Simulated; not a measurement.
# Fe6Ge6Nb, PBE: a self-consistent calculation at fixed positions

Program: an electronic-structure code (development build), plane waves with its own PAW datasets. The cell is disordered. It was generated, and needn't be a real material.

## Input

Lengths are in Å, energies in eV and positions fractional. Keys for the starting density, mixing and convergence are left out.

```yaml
crystal:
  lattice:
    - [6.112427, 0.932018, -0.406588]
    - [-0.738463, 5.010939, 0.924175]
    - [0.506983, -0.641256, 5.635992]
  atoms:
    - { symbol: Fe, position: [0.308745, 0.558184, 0.024025] }
    - { symbol: Fe, position: [0.899951, 0.945757, 0.896352] }
    - { symbol: Fe, position: [0.28347, 0.043494, 0.941419] }
    - { symbol: Fe, position: [0.255845, 0.455297, 0.60823] }
    - { symbol: Fe, position: [0.524283, 0.804632, 0.546845] }
    - { symbol: Fe, position: [0.67023, 0.39701, 0.117464] }
    - { symbol: Ge, position: [0.384525, 0.172797, 0.322618] }
    - { symbol: Ge, position: [0.588344, 0.850077, 0.132763] }
    - { symbol: Ge, position: [0.85732, 0.058201, 0.335018] }
    - { symbol: Ge, position: [0.138031, 0.896842, 0.566204] }
    - { symbol: Nb, position: [0.645437, 0.275147, 0.663088] }
    - { symbol: Ge, position: [0.961735, 0.495908, 0.86087] }
    - { symbol: Ge, position: [0.011641, 0.477016, 0.28909] }
kpoints:
  mp_grid: { grid: [3, 4, 3], shift: [0.5, 0.5, 0.5] }
magnetization:
  spin_polarized: false
scf:
  occupations: { method: fermi_dirac, width: 0.0379 }
  lower_state_search: "off"
hamiltonian:
  pseudopotentials: { kind: paw }
  xc: pbe
basis:
  ecutwfc: 420
```

## Result

- Free energy: -57197.9149 eV per cell, -4399.8396 eV per atom (its zero depends on the PAW datasets)
- Energy extrapolated to zero smearing: -57197.8644 eV per cell
- Valence electrons: 193
- k-points at the start of the run: 18
- Spin: not polarised

Electrons near each atom are the smooth valence density's integral over a sphere (radii in Å: Fe 1.40, Ge 1.40, Nb 1.40). The spheres may overlap, only waves up to 11 Å⁻¹ are summed, and the values aren't ionic charges.

| Atom | Electrons |
|---|---|
| Fe 1 | 15.96 |
| Fe 2 | 15.92 |
| Fe 3 | 15.83 |
| Fe 4 | 16.15 |
| Fe 5 | 15.86 |
| Fe 6 | 16.16 |
| Ge 7 | 13.64 |
| Ge 8 | 13.59 |
| Ge 9 | 13.54 |
| Ge 10 | 13.40 |
| Nb 11 | 11.48 |
| Ge 12 | 13.47 |
| Ge 13 | 13.32 |

Long-wave Fourier components of the smooth valence density, as its integral over the cell times exp(-iG·r), in electrons:

| h k l | d, Å | Re | Im |
|---|---|---|---|
| 1 0 0 | 6.196 | -4.62 | -9.71 |
| 0 0 1 | 5.686 | 9.56 | -3.96 |
| 0 1 0 | 5.141 | 1.64 | -3.20 |
| 1 0 1 | 4.203 | 17.2 | 18.6 |
| 1 0 -1 | 4.176 | -9.79 | -3.07 |
| 1 -1 0 | 3.970 | -8.73 | 9.50 |
| 1 1 0 | 3.942 | -1.65 | 8.18 |
| 0 1 1 | 3.923 | -17.1 | 1.32 |
| 0 1 -1 | 3.712 | 1.88 | 0.37 |
| 1 -1 -1 | 3.316 | -1.90 | -13.1 |
| 1 1 1 | 3.313 | -3.37 | 5.84 |
| 1 -1 1 | 3.198 | 7.60 | -5.46 |
| 1 1 -1 | 3.172 | 5.65 | -13.5 |
| 2 0 0 | 3.098 | -4.07 | 8.46 |

This state isn't known to be the ground state.
